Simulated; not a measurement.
# Ru3S2Sn2, r2SCAN with spin-orbit coupling: a self-consistent calculation at fixed positions

Program: an electronic-structure code (development build), plane waves with its own PAW datasets. The cell is a known structure type with other elements put in, at an estimated volume. It was generated, and needn't be a real material.

## Input

Lengths are in Å, energies in eV and positions fractional. Keys for the starting density, mixing and convergence are left out.

```yaml
crystal:
  lattice:
    - [2.773774, 4.804314, 0.0]
    - [-2.773774, 4.804314, 0.0]
    - [0.0, -3.202872, 4.531109]
  atoms:
    - { symbol: Ru, position: [0.0, 0.0, 0.5], spin: 2, spin_axis: [0.0, -0.57722, 0.81659] }
    - { symbol: Ru, position: [0.5, 0.0, 0.5], spin: 2, spin_axis: [0.0, -0.57722, 0.81659] }
    - { symbol: Ru, position: [0.0, 0.5, 0.5], spin: 2, spin_axis: [0.0, -0.57722, 0.81659] }
    - { symbol: S, position: [0.283, 0.283, 0.849] }
    - { symbol: S, position: [0.717, 0.717, 0.151] }
    - { symbol: Sn, position: [0.5, 0.5, 0.5] }
    - { symbol: Sn, position: [0.0, 0.0, 0.0] }
kpoints:
  mp_grid: { grid: [4, 4, 4], shift: [0.0, 0.0, 0.0] }
magnetization:
  noncollinear: true
  spin_orbit: true
scf:
  occupations: { method: fermi_dirac }
hamiltonian:
  pseudopotentials: { kind: paw_fr }
  xc: r2scan
total_charge: 1
basis:
  ecutwfc: 500
```

## Result

- Free energy: -31537.3757 eV per cell, -4505.3394 eV per atom (its zero depends on the PAW datasets)
- Energy extrapolated to zero smearing: -31537.2936 eV per cell
- Valence electrons: 87
- k-points at the start of the run: 24
- Spin: spinor wavefunctions
- Total spin moment of the cell: about (0.0, -1.1, 1.6) μB

Electrons near each atom are the smooth valence density's integral over a sphere (radii in Å: Ru 1.40, S 1.32, Sn 1.40). The spheres may overlap, only waves up to 11 Å⁻¹ are summed, and the values aren't ionic charges. The spin moments are the program's own, under a smooth weight round each atom that overlaps its neighbours', so an atom can show some of a neighbour's spin and they needn't add up to the total.

| Atom | Electrons | Spin moment (x, y, z), μB |
|---|---|---|
| Ru 1 | 15.44 | 0.00, -0.31, 0.44 |
| Ru 2 | 15.44 | 0.00, -0.31, 0.44 |
| Ru 3 | 15.44 | 0.00, -0.31, 0.44 |
| S 4 | 5.68 | 0.00, -0.03, 0.04 |
| S 5 | 5.68 | 0.00, -0.03, 0.04 |
| Sn 6 | 12.21 | 0.00, 0.00, 0.01 |
| Sn 7 | 12.17 | 0.00, -0.01, 0.01 |

Long-wave Fourier components of the smooth valence density, as its integral over the cell times exp(-iG·r), in electrons:

| h k l | d, Å | Re | Im |
|---|---|---|---|
| 0 0 1 | 4.531 | -33.1 | 0.00 |
| 0 1 0 | 4.530 | 10.9 | 0.00 |
| 1 0 0 | 4.530 | 10.9 | 0.00 |
| 1 1 -1 | 4.530 | 10.9 | 0.00 |
| 1 1 0 | 3.923 | 1.26 | 0.00 |
| 0 1 -1 | 3.923 | 1.26 | 0.00 |
| 1 0 -1 | 3.923 | 1.26 | 0.00 |
| 0 1 1 | 2.774 | 9.17 | 0.00 |
| 1 0 1 | 2.774 | 9.17 | 0.00 |
| 1 1 -2 | 2.774 | 9.17 | 0.00 |
| 1 -1 0 | 2.774 | 10.5 | 0.00 |
| 1 2 -1 | 2.774 | 10.5 | 0.00 |
| 2 1 -1 | 2.774 | 10.5 | 0.00 |
| 1 1 1 | 2.366 | 4.59 | 0.00 |

This state isn't known to be the ground state.
